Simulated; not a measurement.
# Ho4Tl2, r2SCAN +U: a self-consistent calculation at fixed positions

Program: an electronic-structure code (development build), plane waves with its own PAW datasets. The cell is a known structure type with other elements put in, at an estimated volume. It was generated, and needn't be a real material.

## Input

Lengths are in Å, energies in eV and positions fractional. Keys for the starting density, mixing and convergence are left out.

```yaml
crystal:
  lattice:
    - [5.28222197, 0.0, 0.0]
    - [-2.64111049, 4.57454042, 0.0]
    - [0.0, 0.0, 6.57059226]
  atoms:
    - { symbol: Ho, position: [0.3333, 0.6667, 0.75] }
    - { symbol: Ho, position: [0.6666, 0.3333, 0.25] }
    - { symbol: Tl, position: [0.3333, 0.6667, 0.25] }
    - { symbol: Tl, position: [0.6666, 0.3333, 0.75] }
    - { symbol: Ho, position: [0.0, 0.0, 0.0] }
    - { symbol: Ho, position: [0.0, 0.0, 0.5] }
kpoints:
  mp_grid: { grid: [4, 4, 3], shift: [0.0, 0.0, 0.0] }
magnetization:
  spin_polarized: false
scf:
  occupations: { method: fermi_dirac }
hamiltonian:
  pseudopotentials: { kind: paw }
  xc: r2scan
  hubbard:
    projectors: all-electron-ortho-atomic
    sites: [{ species: Ho, l: f, u_eff: 3.89 }]
basis:
  ecutwfc: 500
```

## Result

- Free energy: -68226.2378 eV per cell, -11371.0396 eV per atom (its zero depends on the PAW datasets)
- Energy extrapolated to zero smearing: -68226.0054 eV per cell
- Valence electrons: 110
- k-points at the start of the run: 26 (the crystal's symmetry wasn't imposed)
- Spin: not polarised

Electrons near each atom are the smooth valence density's integral over a sphere (radii in Å: Ho 1.40, Tl 1.40). The spheres may overlap, only waves up to 11 Å⁻¹ are summed, and the values aren't ionic charges.

| Atom | Electrons |
|---|---|
| Ho 1 | 18.91 |
| Ho 2 | 18.91 |
| Tl 3 | 11.54 |
| Tl 4 | 11.54 |
| Ho 5 | 18.89 |
| Ho 6 | 18.89 |

Eigenvalues of the Hubbard occupation matrices (for one spin):

- Ho 1 4f: 0.01 0.23 1.00 1.00 1.00 1.00 1.00
- Ho 2 4f: 0.01 0.23 1.00 1.00 1.00 1.00 1.00
- Ho 5 4f: 0.01 0.24 1.00 1.00 1.00 1.00 1.00
- Ho 6 4f: 0.01 0.24 1.00 1.00 1.00 1.00 1.00

Long-wave Fourier components of the smooth valence density, as its integral over the cell times exp(-iG·r), in electrons:

| h k l | d, Å | Re | Im |
|---|---|---|---|
| 0 1 0 | 4.574 | 7.03 | 0.00 |
| 1 0 0 | 4.574 | 7.02 | -0.01 |
| 1 -1 0 | 4.574 | 7.02 | -0.01 |
| 0 1 1 | 3.754 | -11.8 | 0.00 |
| 0 1 -1 | 3.754 | 11.8 | 0.00 |
| 1 0 1 | 3.754 | 11.8 | 0.00 |
| 1 0 -1 | 3.754 | -11.8 | 0.00 |
| 1 -1 1 | 3.754 | -11.8 | 0.00 |
| 1 -1 -1 | 3.754 | 11.8 | 0.00 |
| 0 0 2 | 3.285 | -15.4 | 0.00 |
| 0 1 2 | 2.668 | 43.1 | 0.00 |
| 0 1 -2 | 2.668 | 43.1 | 0.00 |
| 1 0 2 | 2.668 | 43.1 | 0.01 |
| 1 0 -2 | 2.668 | 43.1 | 0.01 |

This state isn't known to be the ground state.
